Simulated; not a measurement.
# Al3F9, PBE: a self-consistent calculation at fixed positions

Program: an electronic-structure code (development build), plane waves with its own PAW datasets. The cell is disordered. It was generated, and needn't be a real material.

## Input

Lengths are in Å, energies in eV and positions fractional. Keys for the starting density, mixing and convergence are left out.

```yaml
crystal:
  lattice:
    - [5.167443, 0.533391, -0.550366]
    - [0.239597, 5.594063, -0.20501]
    - [0.296314, 1.06656, 4.939547]
  atoms:
    - { symbol: Al, position: [0.999457, 0.250431, 0.076266] }
    - { symbol: Al, position: [0.700862, 0.753546, 0.85295] }
    - { symbol: Al, position: [0.2161, 0.59343, 0.648584] }
    - { symbol: F, position: [0.036648, 0.217396, 0.572251] }
    - { symbol: F, position: [0.236397, 0.836905, 0.051967] }
    - { symbol: F, position: [0.860936, 0.809628, 0.319253] }
    - { symbol: F, position: [0.39568, 0.141792, 0.725273] }
    - { symbol: F, position: [0.381618, 0.306304, 0.346978] }
    - { symbol: F, position: [0.716757, 0.097986, 0.472066] }
    - { symbol: F, position: [0.524123, 0.31975, 0.989951] }
    - { symbol: F, position: [0.532002, 0.679108, 0.305792] }
    - { symbol: F, position: [0.674016, 0.397002, 0.630588] }
kpoints:
  mp_grid: { grid: [4, 4, 4], shift: [0.5, 0.5, 0.5] }
magnetization:
  spin_polarized: false
scf:
  occupations: { method: fermi_dirac }
  lower_state_search: "off"
hamiltonian:
  pseudopotentials: { kind: paw }
  xc: pbe
basis:
  ecutwfc: 420
```

## Result

- Free energy: -8868.5082 eV per cell, -739.0424 eV per atom (its zero depends on the PAW datasets)
- Energy extrapolated to zero smearing: -8868.3541 eV per cell
- Valence electrons: 72
- k-points at the start of the run: 32
- Spin: not polarised

Electrons near each atom are the smooth valence density's integral over a sphere (radii in Å: Al 1.40, F 0.96). The spheres may overlap, only waves up to 11 Å⁻¹ are summed, and the values aren't ionic charges.

| Atom | Electrons |
|---|---|
| Al 1 | 1.30 |
| Al 2 | 1.36 |
| Al 3 | 1.38 |
| F 4 | 6.57 |
| F 5 | 6.57 |
| F 6 | 6.58 |
| F 7 | 6.57 |
| F 8 | 6.53 |
| F 9 | 6.54 |
| F 10 | 6.56 |
| F 11 | 6.57 |
| F 12 | 6.57 |

Long-wave Fourier components of the smooth valence density, as the integral over the cell of the density times exp(-iG·r), in electrons:

| h k l | d, Å | Re | Im |
|---|---|---|---|
| 0 1 0 | 5.448 | 2.14 | -12.7 |
| 1 0 0 | 5.160 | -14.5 | 2.97 |
| 0 0 1 | 4.976 | -12.3 | -4.52 |
| 1 1 0 | 4.074 | 6.24 | 5.36 |
| 0 1 1 | 4.062 | 14.2 | 10.2 |
| 1 0 -1 | 3.676 | -4.73 | -12.5 |
| 1 0 1 | 3.494 | -2.12 | -10.5 |
| 1 -1 0 | 3.486 | 8.20 | -10.2 |
| 0 1 -1 | 3.379 | -16.6 | 9.15 |
| 1 1 1 | 3.312 | 10.8 | -1.14 |
| 1 -1 -1 | 3.083 | -13.7 | -1.78 |
| 1 1 -1 | 3.013 | -1.25 | 0.87 |
| 0 2 0 | 2.724 | -19.1 | 4.21 |
| 1 -1 1 | 2.671 | 1.26 | -19.2 |

This state isn't known to be the ground state.
